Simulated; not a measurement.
# Cr2F6Na2, PBE: a self-consistent calculation at fixed positions

Program: an electronic-structure code (development build), plane waves with its own PAW datasets. The cell is a known structure type with other elements put in, at an estimated volume. It was generated, and needn't be a real material.

## Input

Lengths are in Å, energies in eV and positions fractional. Keys for the starting density, mixing and convergence are left out.

```yaml
crystal:
  lattice:
    - [4.29517952, 0.0, 0.0]
    - [0.0, 4.29517952, 0.0]
    - [0.0, 0.0, 8.59035904]
  atoms:
    - { symbol: Cr, position: [0.0, 0.0, 0.0], spin: 4.0 }
    - { symbol: Cr, position: [0.0, 0.0, 0.5], spin: 4.0 }
    - { symbol: F, position: [0.5, 0.0, 0.0] }
    - { symbol: F, position: [0.5, 0.0, 0.5] }
    - { symbol: F, position: [0.0, 0.5, 0.0] }
    - { symbol: F, position: [0.0, 0.5, 0.5] }
    - { symbol: F, position: [0.0, 0.0, 0.25] }
    - { symbol: F, position: [0.0, 0.0, 0.75] }
    - { symbol: Na, position: [0.5, 0.5, 0.25] }
    - { symbol: Na, position: [0.5, 0.5, 0.75] }
kpoints:
  mp_grid: { grid: [4, 4, 2], shift: [0.0, 0.0, 0.5] }
magnetization:
  spin_polarized: true
scf:
  occupations: { method: fermi_dirac }
hamiltonian:
  pseudopotentials: { kind: paw }
  xc: pbe
basis:
  ecutwfc: 420
```

## Result

- Free energy: -14585.0136 eV per cell, -1458.5014 eV per atom (its zero depends on the PAW datasets)
- Energy extrapolated to zero smearing: -14584.9749 eV per cell
- Valence electrons: 88
- k-points at the start of the run: 6
- Spin: collinear
- Total spin moment of the cell: about 8.0 μB

Electrons near each atom are the smooth valence density's integral over a sphere (radii in Å: Cr 1.40, F 0.96, Na 1.40). The spheres may overlap, only waves up to 11 Å⁻¹ are summed, and the values aren't ionic charges. The spin moments are the program's own, from other spheres that don't overlap.

| Atom | Electrons | Spin moment, μB |
|---|---|---|
| Cr 1 | 13.04 | 3.28 |
| Cr 2 | 13.04 | 3.28 |
| F 3 | 6.68 | 0.02 |
| F 4 | 6.68 | 0.02 |
| F 5 | 6.68 | 0.02 |
| F 6 | 6.68 | 0.02 |
| F 7 | 6.68 | 0.02 |
| F 8 | 6.68 | 0.02 |
| Na 9 | 8.05 | 0.00 |
| Na 10 | 8.05 | 0.00 |

Long-wave Fourier components of the smooth valence density, as its integral over the cell times exp(-iG·r), in electrons:

| h k l | d, Å | Re | Im |
|---|---|---|---|
| 0 0 2 | 4.295 | 20.0 | 0.00 |
| 0 1 0 | 4.295 | 20.1 | 0.00 |
| 1 0 0 | 4.295 | 20.1 | 0.00 |
| 0 1 2 | 3.037 | 21.0 | 0.00 |
| 0 1 -2 | 3.037 | 21.0 | 0.00 |
| 1 0 2 | 3.037 | 21.0 | 0.00 |
| 1 0 -2 | 3.037 | 21.0 | 0.00 |
| 1 1 0 | 3.037 | 21.0 | 0.00 |
| 1 -1 0 | 3.037 | 21.0 | 0.00 |
| 1 1 2 | 2.480 | -24.9 | 0.00 |
| 1 1 -2 | 2.480 | -24.9 | 0.00 |
| 1 -1 2 | 2.480 | -24.9 | 0.00 |
| 1 -1 -2 | 2.480 | -24.9 | 0.00 |
| 0 0 4 | 2.148 | 51.5 | 0.00 |

This state isn't known to be the ground state.
